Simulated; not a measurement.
# Mn4As2, a composed functional: a self-consistent calculation at fixed positions

Program: an electronic-structure code (development build), plane waves with its own PAW datasets. The cell matches entry 9008324 of the Crystallography Open Database, at 1.041 times its volume per atom.

## Input

Lengths are in Å, energies in eV and positions fractional. Keys for the starting density, mixing and convergence are left out.

```yaml
crystal:
  lattice:
    - [3.81970776, 0.0, 0.0]
    - [0.0, 3.81970776, 0.0]
    - [0.0, 0.0, 6.3624636]
  atoms:
    - { symbol: Mn, position: [0.0, 0.0, 0.0] }
    - { symbol: Mn, position: [0.5, 0.5, 0.0] }
    - { symbol: Mn, position: [0.5, 0.0, 0.67] }
    - { symbol: Mn, position: [0.0, 0.5, 0.33] }
    - { symbol: As, position: [0.5, 0.0, 0.265] }
    - { symbol: As, position: [0.0, 0.5, 0.735] }
kpoints:
  mp_grid: { grid: [5, 5, 3], shift: [0.0, 0.0, 0.0] }
magnetization:
  spin_polarized: false
scf:
  occupations: { method: gaussian, width: 0.0614 }
  lower_state_search: "off"
hamiltonian:
  pseudopotentials: { kind: paw }
  xc: { exchange: { pbe: 0.21, rpw86: 0.79 }, correlation: lyp }
basis:
  ecutwfc: 420
```

## Result

- Free energy: -25435.0319 eV per cell, -4239.1720 eV per atom (its zero depends on the PAW datasets)
- Energy extrapolated to zero smearing: -25435.0211 eV per cell
- Valence electrons: 90
- k-points at the start of the run: 12
- Spin: not polarised

Electrons near each atom are the smooth valence density's integral over a sphere (radii in Å: Mn 1.40, As 1.40). The spheres may overlap, only waves up to 11 Å⁻¹ are summed, and the values aren't ionic charges.

| Atom | Electrons |
|---|---|
| Mn 1 | 14.64 |
| Mn 2 | 14.64 |
| Mn 3 | 14.29 |
| Mn 4 | 14.29 |
| As 5 | 14.28 |
| As 6 | 14.28 |

Long-wave Fourier components of the smooth valence density, as its integral over the cell times exp(-iG·r), in electrons:

| h k l | d, Å | Re | Im |
|---|---|---|---|
| 0 0 1 | 6.362 | 11.7 | 0.00 |
| 0 1 1 | 3.275 | 0.00 | -1.90 |
| 0 1 -1 | 3.275 | 0.00 | 1.90 |
| 1 0 1 | 3.275 | 0.00 | 1.90 |
| 1 0 -1 | 3.275 | 0.00 | -1.90 |
| 0 0 2 | 3.181 | -10.5 | 0.00 |
| 1 1 0 | 2.701 | -18.7 | 0.00 |
| 1 -1 0 | 2.701 | -18.7 | 0.00 |
| 1 1 1 | 2.486 | 28.7 | 0.00 |
| 1 1 -1 | 2.486 | 28.7 | 0.00 |
| 1 -1 1 | 2.486 | 28.7 | 0.00 |
| 1 -1 -1 | 2.486 | 28.7 | 0.00 |
| 0 1 2 | 2.445 | 0.00 | -11.9 |
| 0 1 -2 | 2.445 | 0.00 | 11.9 |

This state isn't known to be the ground state.
